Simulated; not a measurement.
# F4Cl4Sn4, a composed functional: a self-consistent calculation at fixed positions

Program: an electronic-structure code (development build), plane waves with its own PAW datasets. The cell is strained, with displaced atoms. It was generated, and needn't be a real material.

## Input

Lengths are in Å, energies in eV and positions fractional. Keys for the starting density, mixing and convergence are left out.

```yaml
crystal:
  lattice:
    - [6.008489, 0.111574, -0.064566]
    - [0.079501, 4.364511, 0.018407]
    - [-0.106829, 0.042742, 10.204164]
  atoms:
    - { symbol: F, position: [0.399759, 0.267738, 0.519036] }
    - { symbol: F, position: [0.102266, 0.757932, 0.026878] }
    - { symbol: F, position: [0.889055, 0.265056, 0.967893] }
    - { symbol: F, position: [0.581069, 0.727318, 0.487289] }
    - { symbol: Cl, position: [0.371454, 0.215067, 0.861241] }
    - { symbol: Cl, position: [0.059054, 0.754016, 0.354547] }
    - { symbol: Cl, position: [0.866445, 0.260386, 0.624349] }
    - { symbol: Cl, position: [0.572108, 0.723954, 0.131096] }
    - { symbol: Sn, position: [0.187698, 0.255265, 0.0929] }
    - { symbol: Sn, position: [0.29008, 0.767788, 0.574171] }
    - { symbol: Sn, position: [0.728273, 0.249415, 0.425548] }
    - { symbol: Sn, position: [0.778208, 0.747053, 0.919177] }
kpoints:
  mp_grid: { grid: [3, 4, 2], shift: [0.5, 0.0, 0.0] }
magnetization:
  spin_polarized: false
scf:
  occupations: { method: gaussian, width: 0.1335 }
  lower_state_search: "off"
hamiltonian:
  pseudopotentials: { kind: paw }
  xc: { exchange: rpw86, correlation: pbe }
basis:
  ecutwfc: 420
```

## Result

- Free energy: -31943.0668 eV per cell, -2661.9222 eV per atom (its zero depends on the PAW datasets)
- Energy extrapolated to zero smearing: -31943.0668 eV per cell
- Valence electrons: 112
- k-points at the start of the run: 14
- Spin: not polarised

Electrons near each atom are the smooth valence density's integral over a sphere (radii in Å: F 0.96, Cl 1.28, Sn 1.40). The spheres may overlap, only waves up to 11 Å⁻¹ are summed, and the values aren't ionic charges.

| Atom | Electrons |
|---|---|
| F 1 | 6.72 |
| F 2 | 6.71 |
| F 3 | 6.73 |
| F 4 | 6.76 |
| Cl 5 | 6.19 |
| Cl 6 | 6.21 |
| Cl 7 | 6.37 |
| Cl 8 | 6.21 |
| Sn 9 | 12.00 |
| Sn 10 | 12.15 |
| Sn 11 | 12.28 |
| Sn 12 | 12.03 |

Long-wave Fourier components of the smooth valence density, as its integral over the cell times exp(-iG·r), in electrons:

| h k l | d, Å | Re | Im |
|---|---|---|---|
| 0 0 1 | 10.202 | -1.16 | -0.75 |
| 1 0 0 | 6.004 | 1.26 | 1.13 |
| 1 0 -1 | 5.224 | 19.5 | 1.72 |
| 1 0 1 | 5.127 | 16.5 | -3.77 |
| 0 0 2 | 5.101 | 45.0 | -0.99 |
| 0 1 0 | 4.362 | -1.09 | -0.06 |
| 0 1 1 | 4.024 | -1.40 | 2.69 |
| 0 1 -1 | 3.998 | 1.68 | -0.24 |
| 1 0 -2 | 3.929 | 24.1 | 0.55 |
| 1 0 2 | 3.847 | -26.3 | 3.58 |
| 1 1 0 | 3.593 | 1.91 | -5.38 |
| 1 -1 0 | 3.469 | -0.74 | 0.11 |
| 0 0 3 | 3.401 | -5.50 | 2.23 |
| 1 1 -1 | 3.394 | -25.0 | 0.00 |

This state isn't known to be the ground state.
